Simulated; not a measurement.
# Mo6Pd2Te6, r2SCAN: a self-consistent calculation at fixed positions

Program: an electronic-structure code (development build), plane waves with its own PAW datasets. The cell is a known structure type with other elements put in, at an estimated volume. It was generated, and needn't be a real material.

## Input

Lengths are in Å, energies in eV and positions fractional. Keys for the starting density, mixing and convergence are left out.

```yaml
crystal:
  lattice:
    - [9.28772, 0.0, 0.0]
    - [-4.64386, 8.043404, 0.0]
    - [0.0, 0.0, 4.514809]
  atoms:
    - { symbol: Mo, position: [0.176, 0.138, 0.25] }
    - { symbol: Mo, position: [0.038, 0.176, 0.75] }
    - { symbol: Mo, position: [0.862, 0.038, 0.25] }
    - { symbol: Mo, position: [0.824, 0.862, 0.75] }
    - { symbol: Mo, position: [0.962, 0.824, 0.25] }
    - { symbol: Mo, position: [0.138, 0.962, 0.75] }
    - { symbol: Pd, position: [0.6667, 0.3333, 0.25] }
    - { symbol: Pd, position: [0.3334, 0.6667, 0.75] }
    - { symbol: Te, position: [0.068, 0.369, 0.25] }
    - { symbol: Te, position: [0.699, 0.068, 0.75] }
    - { symbol: Te, position: [0.631, 0.699, 0.25] }
    - { symbol: Te, position: [0.932, 0.631, 0.75] }
    - { symbol: Te, position: [0.301, 0.932, 0.25] }
    - { symbol: Te, position: [0.369, 0.301, 0.75] }
kpoints:
  mp_grid: { grid: [3, 3, 4], shift: [0.0, 0.0, 0.0] }
magnetization:
  spin_polarized: false
scf:
  occupations: { method: fermi_dirac, width: 0.0275 }
  lower_state_search: "off"
hamiltonian:
  pseudopotentials: { kind: paw }
  xc: r2scan
basis:
  ecutwfc: 500
```

## Result

- Free energy: -85745.5297 eV per cell, -6124.6807 eV per atom (its zero depends on the PAW datasets)
- Energy extrapolated to zero smearing: -85745.5286 eV per cell
- Valence electrons: 216
- k-points at the start of the run: 15
- Spin: not polarised

Electrons near each atom are the smooth valence density's integral over a sphere (radii in Å: Mo 1.40, Pd 1.40, Te 1.40). The spheres may overlap, only waves up to 11 Å⁻¹ are summed, and the values aren't ionic charges.

| Atom | Electrons |
|---|---|
| Mo 1 | 13.08 |
| Mo 2 | 13.08 |
| Mo 3 | 13.08 |
| Mo 4 | 13.08 |
| Mo 5 | 13.08 |
| Mo 6 | 13.08 |
| Pd 7 | 16.93 |
| Pd 8 | 16.93 |
| Te 9 | 14.24 |
| Te 10 | 14.24 |
| Te 11 | 14.23 |
| Te 12 | 14.24 |
| Te 13 | 14.24 |
| Te 14 | 14.23 |

Long-wave Fourier components of the smooth valence density, as its integral over the cell times exp(-iG·r), in electrons:

| h k l | d, Å | Re | Im |
|---|---|---|---|
| 0 1 0 | 8.043 | 33.4 | 0.00 |
| 1 0 0 | 8.043 | 33.4 | 0.01 |
| 1 -1 0 | 8.043 | 33.4 | 0.01 |
| 1 1 0 | 4.644 | 11.5 | -0.01 |
| 1 -2 0 | 4.644 | 11.5 | -0.01 |
| 2 -1 0 | 4.644 | 11.5 | -0.02 |
| 0 2 0 | 4.022 | -16.3 | 0.00 |
| 2 0 0 | 4.022 | -16.3 | 0.01 |
| 2 -2 0 | 4.022 | -16.3 | 0.01 |
| 0 1 1 | 3.937 | -11.7 | 0.00 |
| 0 1 -1 | 3.937 | 11.7 | 0.00 |
| 1 0 1 | 3.937 | 11.7 | -0.01 |
| 1 0 -1 | 3.937 | -11.7 | 0.01 |
| 1 -1 1 | 3.937 | -11.7 | 0.01 |

This state isn't known to be the ground state.
